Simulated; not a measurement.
# Er2Ge2Ti2, r2SCANh: a self-consistent calculation at fixed positions

Program: an electronic-structure code (development build), plane waves with its own PAW datasets. The cell matches entry 1526900 of the Crystallography Open Database, at 1.002 times its volume per atom.

## Input

Lengths are in Å, energies in eV and positions fractional. Keys for the starting density, mixing and convergence are left out.

```yaml
crystal:
  lattice:
    - [4.00350609, 0.0, 0.0]
    - [0.0, 4.00350609, 0.0]
    - [0.0, 0.0, 7.52671152]
  atoms:
    - { symbol: Er, position: [0.25, 0.25, 0.657], spin: 3.0 }
    - { symbol: Er, position: [0.75, 0.75, 0.343], spin: -3.0 }
    - { symbol: Ge, position: [0.25, 0.25, 0.254], spin: 0.0 }
    - { symbol: Ge, position: [0.75, 0.75, 0.746], spin: 0.0 }
    - { symbol: Ti, position: [0.75, 0.25, 0.0], spin: 1.0 }
    - { symbol: Ti, position: [0.25, 0.75, 0.0], spin: -1.0 }
kpoints:
  mp_grid: { grid: [3, 3, 1], shift: [0, 0, 0] }
magnetization:
  spin_polarized: true
scf:
  occupations: { method: fermi_dirac }
hamiltonian:
  pseudopotentials: { kind: paw }
  xc: r2scanh
basis:
  ecutwfc: 500
```

## Result

The hybrid ran on the mesh above. Its free energy and density were then corrected to a 5×5×3 mesh, by adding the change that an r2SCAN run showed between the two meshes.

- Free energy: -37813.4700 eV per cell, -6302.2450 eV per atom (its zero depends on the PAW datasets)
- Valence electrons: 96
- Spin: collinear
- Total spin moment of the cell: about 5.0 μB

Electrons near each atom are the smooth valence density's integral over a sphere (radii in Å: Er 1.40, Ge 1.40, Ti 1.40). The spheres may overlap, only waves up to 11 Å⁻¹ are summed, and the values aren't ionic charges. The spin moments are the program's own, from other spheres that don't overlap.

| Atom | Electrons | Spin moment, μB |
|---|---|---|
| Er 1 | 19.82 | 3.13 |
| Er 2 | 19.82 | 3.13 |
| Ge 3 | 13.25 | -0.01 |
| Ge 4 | 13.25 | -0.01 |
| Ti 5 | 10.86 | -0.71 |
| Ti 6 | 10.86 | -0.71 |

Long-wave Fourier components of the smooth valence density, as its integral over the cell times exp(-iG·r), in electrons:

| h k l | d, Å | Re | Im |
|---|---|---|---|
| 0 0 1 | 7.527 | -1.06 | 0.00 |
| 0 0 2 | 3.763 | -17.7 | 0.00 |
| 0 1 1 | 3.535 | 5.17 | 0.00 |
| 0 1 -1 | 3.535 | -5.17 | 0.00 |
| 1 0 1 | 3.535 | 5.17 | 0.00 |
| 1 0 -1 | 3.535 | -5.17 | 0.00 |
| 1 1 0 | 2.831 | -32.7 | 0.00 |
| 1 -1 0 | 2.831 | 32.7 | 0.00 |
| 0 1 2 | 2.742 | -23.7 | 0.00 |
| 0 1 -2 | 2.742 | 23.7 | 0.00 |
| 1 0 2 | 2.742 | -23.7 | 0.00 |
| 1 0 -2 | 2.742 | 23.7 | 0.00 |
| 1 1 1 | 2.650 | 27.9 | 0.00 |
| 1 1 -1 | 2.650 | 27.9 | 0.00 |

This state isn't known to be the ground state. A hybrid can settle in a wrong state on a partly filled d or f shell, so these values are doubtful.
